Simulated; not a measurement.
# Ir8B3Si, PBE: a self-consistent calculation at fixed positions

Program: an electronic-structure code (development build), plane waves with its own PAW datasets. The cell is a crystal's, with a point defect. It was generated, and needn't be a real material.

## Input

Lengths are in Å, energies in eV and positions fractional. Keys for the starting density, mixing and convergence are left out.

```yaml
crystal:
  lattice:
    - [5.612329, 0.006171, 0.013708]
    - [0.004532, 4.161861, -0.007809]
    - [0.018816, -0.014598, 7.736187]
  atoms:
    - { symbol: Ir, position: [0.167706, 0.267611, 0.582236] }
    - { symbol: Ir, position: [0.334586, 0.771996, 0.083404] }
    - { symbol: Ir, position: [0.651209, 0.266284, 0.954672] }
    - { symbol: Ir, position: [0.859543, 0.745343, 0.426349] }
    - { symbol: Ir, position: [0.017555, 0.307013, 0.221942] }
    - { symbol: Ir, position: [0.499282, 0.742589, 0.699936] }
    - { symbol: Ir, position: [0.515616, 0.259387, 0.319965] }
    - { symbol: Ir, position: [0.996947, 0.822167, 0.803698] }
    - { symbol: B, position: [0.723591, 0.254285, 0.61098] }
    - { symbol: B, position: [0.759861, 0.759192, 0.097371] }
    - { symbol: Si, position: [0.253393, 0.252677, 0.897037] }
    - { symbol: B, position: [0.276184, 0.69545, 0.423513] }
kpoints:
  mp_grid: { grid: [3, 4, 3], shift: [0.0, 0.5, 0.0] }
magnetization:
  spin_polarized: false
scf:
  occupations: { method: fermi_dirac }
  lower_state_search: "off"
hamiltonian:
  pseudopotentials: { kind: paw }
  xc: pbe
basis:
  ecutwfc: 420
```

## Result

- Free energy: -96580.9741 eV per cell, -8048.4145 eV per atom (its zero depends on the PAW datasets)
- Energy extrapolated to zero smearing: -96580.8065 eV per cell
- Valence electrons: 149
- k-points at the start of the run: 18
- Spin: not polarised

Electrons near each atom are the smooth valence density's integral over a sphere (radii in Å: Ir 1.40, B 1.15, Si 1.40). The spheres may overlap, only waves up to 11 Å⁻¹ are summed, and the values aren't ionic charges.

| Atom | Electrons |
|---|---|
| Ir 1 | 15.92 |
| Ir 2 | 15.83 |
| Ir 3 | 15.91 |
| Ir 4 | 15.78 |
| Ir 5 | 15.76 |
| Ir 6 | 15.70 |
| Ir 7 | 15.68 |
| Ir 8 | 15.79 |
| B 9 | 2.30 |
| B 10 | 2.35 |
| Si 11 | 3.90 |
| B 12 | 2.49 |

Long-wave Fourier components of the smooth valence density, as its integral over the cell times exp(-iG·r), in electrons:

| h k l | d, Å | Re | Im |
|---|---|---|---|
| 0 0 1 | 7.736 | -2.16 | -1.66 |
| 1 0 0 | 5.612 | -0.13 | -2.52 |
| 1 0 1 | 4.553 | -8.04 | 0.10 |
| 1 0 -1 | 4.532 | -10.8 | 1.35 |
| 0 1 0 | 4.162 | -2.18 | -0.67 |
| 0 0 2 | 3.868 | -6.13 | 0.69 |
| 0 1 -1 | 3.671 | 22.3 | -6.20 |
| 0 1 1 | 3.659 | -14.8 | 8.89 |
| 1 1 0 | 3.346 | 1.45 | 1.75 |
| 1 -1 0 | 3.339 | 1.22 | -2.58 |
| 1 0 2 | 3.192 | -27.3 | 5.97 |
| 1 0 -2 | 3.178 | 18.9 | -0.44 |
| 1 -1 1 | 3.073 | -26.4 | 7.61 |
| 1 1 -1 | 3.072 | 24.9 | -7.94 |

This state isn't known to be the ground state.
